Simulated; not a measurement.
# Si4Tm2, PBE: a self-consistent calculation at fixed positions

Program: an electronic-structure code (development build), plane waves with its own PAW datasets. The cell matches entry 1541214 of the Crystallography Open Database, at 1.026 times its volume per atom.

## Input

Lengths are in Å, energies in eV and positions fractional. Keys for the starting density, mixing and convergence are left out.

```yaml
crystal:
  lattice:
    - [3.79209819, 0.0, 4.10474458]
    - [-1.89604909, 3.28405788, 0.0]
    - [3.79209819, 0.0, -4.10474458]
  atoms:
    - { symbol: Si, position: [0.41665, 0.6667, 0.91665] }
    - { symbol: Si, position: [0.91665, 0.6667, 0.41665] }
    - { symbol: Si, position: [0.0833, 0.3333, 0.5833] }
    - { symbol: Si, position: [0.5833, 0.3333, 0.0833] }
    - { symbol: Tm, position: [0.0, 0.0, 0.0] }
    - { symbol: Tm, position: [0.5, 0.0, 0.5] }
kpoints:
  mp_grid: { grid: [4, 6, 4], shift: [0.0, 0.0, 0.0] }
magnetization:
  spin_polarized: true
scf:
  occupations: { method: fermi_dirac }
hamiltonian:
  pseudopotentials: { kind: paw }
  xc: pbe
basis:
  ecutwfc: 420
```

## Result

- Free energy: -28368.8378 eV per cell, -4728.1396 eV per atom (its zero depends on the PAW datasets)
- Energy extrapolated to zero smearing: -28368.6419 eV per cell
- Valence electrons: 62
- k-points at the start of the run: 52 (the crystal's symmetry wasn't imposed)
- Spin: collinear
- Total spin moment of the cell: about 0.0 μB

Electrons near each atom are the smooth valence density's integral over a sphere (radii in Å: Si 1.40, Tm 1.40). The spheres may overlap, only waves up to 11 Å⁻¹ are summed, and the values aren't ionic charges. The spin moments are the program's own, from other spheres that don't overlap.

| Atom | Electrons | Spin moment, μB |
|---|---|---|
| Si 1 | 4.02 | 0.00 |
| Si 2 | 4.02 | 0.00 |
| Si 3 | 4.02 | 0.00 |
| Si 4 | 4.02 | 0.00 |
| Tm 5 | 21.03 | -1.24 |
| Tm 6 | 21.03 | 1.24 |

Long-wave Fourier components of the smooth valence density, as its integral over the cell times exp(-iG·r), in electrons:

| h k l | d, Å | Re | Im |
|---|---|---|---|
| 1 0 -1 | 4.105 | 28.5 | 0.00 |
| 0 1 0 | 3.284 | 30.3 | 0.00 |
| 1 0 1 | 3.284 | 30.3 | 0.00 |
| 1 -1 1 | 3.284 | 30.3 | 0.00 |
| 1 1 -1 | 2.564 | 29.7 | 0.00 |
| 1 -1 -1 | 2.564 | 29.7 | 0.00 |
| 0 0 2 | 2.564 | 29.7 | 0.00 |
| 2 0 0 | 2.564 | 29.7 | 0.00 |
| 0 1 -2 | 2.564 | 29.7 | 0.00 |
| 2 -1 0 | 2.564 | 29.7 | 0.00 |
| 2 0 -2 | 2.052 | 24.1 | 0.00 |
| 1 1 1 | 1.896 | 21.7 | 0.00 |
| 1 -2 1 | 1.896 | 21.7 | 0.00 |
| 2 -1 2 | 1.896 | 21.7 | 0.00 |

This state isn't known to be the ground state. An open f shell has many self-consistent states, and a run often ends in a higher one.
